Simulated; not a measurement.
# I2Zn2O8H2, LDA: a self-consistent calculation at fixed positions

Program: an electronic-structure code (development build), plane waves with its own PAW datasets. The cell is a slab in vacuum. It was generated, and needn't be a real material.

## Input

Lengths are in Å, energies in eV and positions fractional. Keys for the starting density, mixing and convergence are left out.

```yaml
crystal:
  lattice:
    - [6.379301, 0.0, 0.0]
    - [0.020075, -6.126664, 0.0]
    - [0.0, 0.0, 21.28163611]
  atoms:
    - { symbol: I, position: [0.649904, 0.600581, 0.5394033] }
    - { symbol: I, position: [0.138253, 0.624385, 0.41297305] }
    - { symbol: Zn, position: [0.897829, 0.123666, 0.46816531] }
    - { symbol: Zn, position: [0.420804, 0.113996, 0.46921376] }
    - { symbol: O, position: [0.646888, 0.310331, 0.52683891] }
    - { symbol: O, position: [0.151446, 0.111704, 0.54793016] }
    - { symbol: O, position: [0.423956, 0.581114, 0.58702695] }
    - { symbol: O, position: [0.932706, 0.751776, 0.44930522] }
    - { symbol: O, position: [0.434131, 0.474156, 0.4924836] }
    - { symbol: O, position: [0.944149, 0.932853, 0.56296083] }
    - { symbol: O, position: [0.150126, 0.210195, 0.41979865] }
    - { symbol: O, position: [0.64897, 0.929703, 0.45447646] }
    - { symbol: H, position: [0.142128, 0.612878, 0.58479366] }
    - { symbol: H, position: [0.641478, 0.732653, 0.45147814] }
kpoints:
  mp_grid: { grid: [3, 3, 1], shift: [0.0, 0.5, 0.0] }
magnetization:
  spin_polarized: false
scf:
  occupations: { method: fermi_dirac }
hamiltonian:
  pseudopotentials: { kind: paw }
  xc: lda
basis:
  ecutwfc: 420
```

## Result

- Free energy: -25649.9814 eV per cell, -1832.1415 eV per atom (its zero depends on the PAW datasets)
- Energy extrapolated to zero smearing: -25649.8439 eV per cell
- Valence electrons: 108
- k-points at the start of the run: 5
- Spin: not polarised

Electrons near each atom are the smooth valence density's integral over a sphere (radii in Å: I 1.40, Zn 1.40, O 0.95, H 0.66). The spheres may overlap, only waves up to 11 Å⁻¹ are summed, and the values aren't ionic charges.

| Atom | Electrons |
|---|---|
| I 1 | 16.18 |
| I 2 | 15.54 |
| Zn 3 | 11.28 |
| Zn 4 | 11.37 |
| O 5 | 5.69 |
| O 6 | 5.27 |
| O 7 | 5.66 |
| O 8 | 5.78 |
| O 9 | 5.62 |
| O 10 | 5.25 |
| O 11 | 5.45 |
| O 12 | 5.67 |
| H 13 | 0.34 |
| H 14 | 0.64 |

Long-wave Fourier components of the smooth valence density, as its integral over the cell times exp(-iG·r), in electrons:

| h k l | d, Å | Re | Im |
|---|---|---|---|
| 0 0 1 | 21.282 | -100 | -7.47 |
| 0 0 2 | 10.641 | 79.7 | 12.7 |
| 0 0 3 | 7.094 | -51.9 | -14.3 |
| 1 0 0 | 6.379 | 0.26 | 0.89 |
| 0 1 0 | 6.127 | -3.24 | 3.24 |
| 1 0 1 | 6.111 | -5.68 | -11.5 |
| 1 0 -1 | 6.111 | 8.11 | 5.83 |
| 0 1 1 | 5.888 | 1.51 | -3.96 |
| 0 1 -1 | 5.888 | 2.06 | 0.79 |
| 1 0 2 | 5.471 | 6.58 | 22.3 |
| 1 0 -2 | 5.471 | -16.7 | -6.75 |
| 0 0 4 | 5.320 | 23.7 | 12.5 |
| 0 1 2 | 5.309 | 2.81 | 2.45 |
| 0 1 -2 | 5.309 | 0.95 | -7.94 |

This state isn't known to be the ground state.
